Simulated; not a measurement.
# Cu2Ge2, a composed functional: a self-consistent calculation at fixed positions

Program: an electronic-structure code (development build), plane waves with its own PAW datasets. The cell is a known structure type with other elements put in, at an estimated volume. It was generated, and needn't be a real material.

## Input

Lengths are in Å, energies in eV and positions fractional. Keys for the starting density, mixing and convergence are left out.

```yaml
crystal:
  lattice:
    - [4.22473, 0.0, 0.0]
    - [0.0, 4.22473, 0.0]
    - [0.0, 0.0, 3.615648]
  atoms:
    - { symbol: Cu, position: [0.5, 0.5, 0.0], spin: 1.0 }
    - { symbol: Ge, position: [0.0, 0.5, 0.5], spin: 0.0 }
    - { symbol: Ge, position: [0.5, 0.0, 0.5], spin: 0.0 }
    - { symbol: Cu, position: [0.0, 0.0, 0.0], spin: 1.0 }
kpoints:
  mp_grid: { grid: [4, 4, 5], shift: [0, 0, 0] }
magnetization:
  spin_polarized: true
scf:
  occupations: { method: gaussian, width: 0.0515 }
hamiltonian:
  pseudopotentials: { kind: paw }
  xc:
    exchange: hjs_pbesol
    correlation: pbesol
    exx: { coeff: 0.227, omega: 0.157 }
basis:
  ecutwfc: 420
```

## Result

- Free energy: -21723.5616 eV per cell, -5430.8904 eV per atom (its zero depends on the PAW datasets)
- Energy extrapolated to zero smearing: -21723.5608 eV per cell
- Valence electrons: 66
- k-points at the start of the run: 18
- Spin: collinear
- Total spin moment of the cell: about 0.1 μB

Electrons near each atom are the smooth valence density's integral over a sphere (radii in Å: Cu 1.40, Ge 1.40). The spheres may overlap, only waves up to 11 Å⁻¹ are summed, and the values aren't ionic charges. The spin moments are the program's own, from other spheres that don't overlap.

| Atom | Electrons | Spin moment, μB |
|---|---|---|
| Cu 1 | 18.41 | 0.01 |
| Ge 2 | 12.75 | 0.01 |
| Ge 3 | 12.75 | 0.01 |
| Cu 4 | 18.41 | 0.01 |

Long-wave Fourier components of the smooth valence density, as its integral over the cell times exp(-iG·r), in electrons:

| h k l | d, Å | Re | Im |
|---|---|---|---|
| 0 0 1 | 3.616 | 10.3 | 0.00 |
| 1 1 0 | 2.987 | 9.92 | 0.00 |
| 1 -1 0 | 2.987 | 9.92 | 0.00 |
| 1 1 1 | 2.303 | 41.4 | 0.00 |
| 1 1 -1 | 2.303 | 41.4 | 0.00 |
| 1 -1 1 | 2.303 | 41.4 | 0.00 |
| 1 -1 -1 | 2.303 | 41.4 | 0.00 |
| 0 2 0 | 2.112 | 39.0 | 0.00 |
| 2 0 0 | 2.112 | 39.0 | 0.00 |
| 0 2 1 | 1.824 | 7.68 | 0.00 |
| 0 2 -1 | 1.824 | 7.68 | 0.00 |
| 2 0 1 | 1.824 | 7.68 | 0.00 |
| 2 0 -1 | 1.824 | 7.68 | 0.00 |
| 0 0 2 | 1.808 | 34.4 | 0.00 |

This state isn't known to be the ground state.
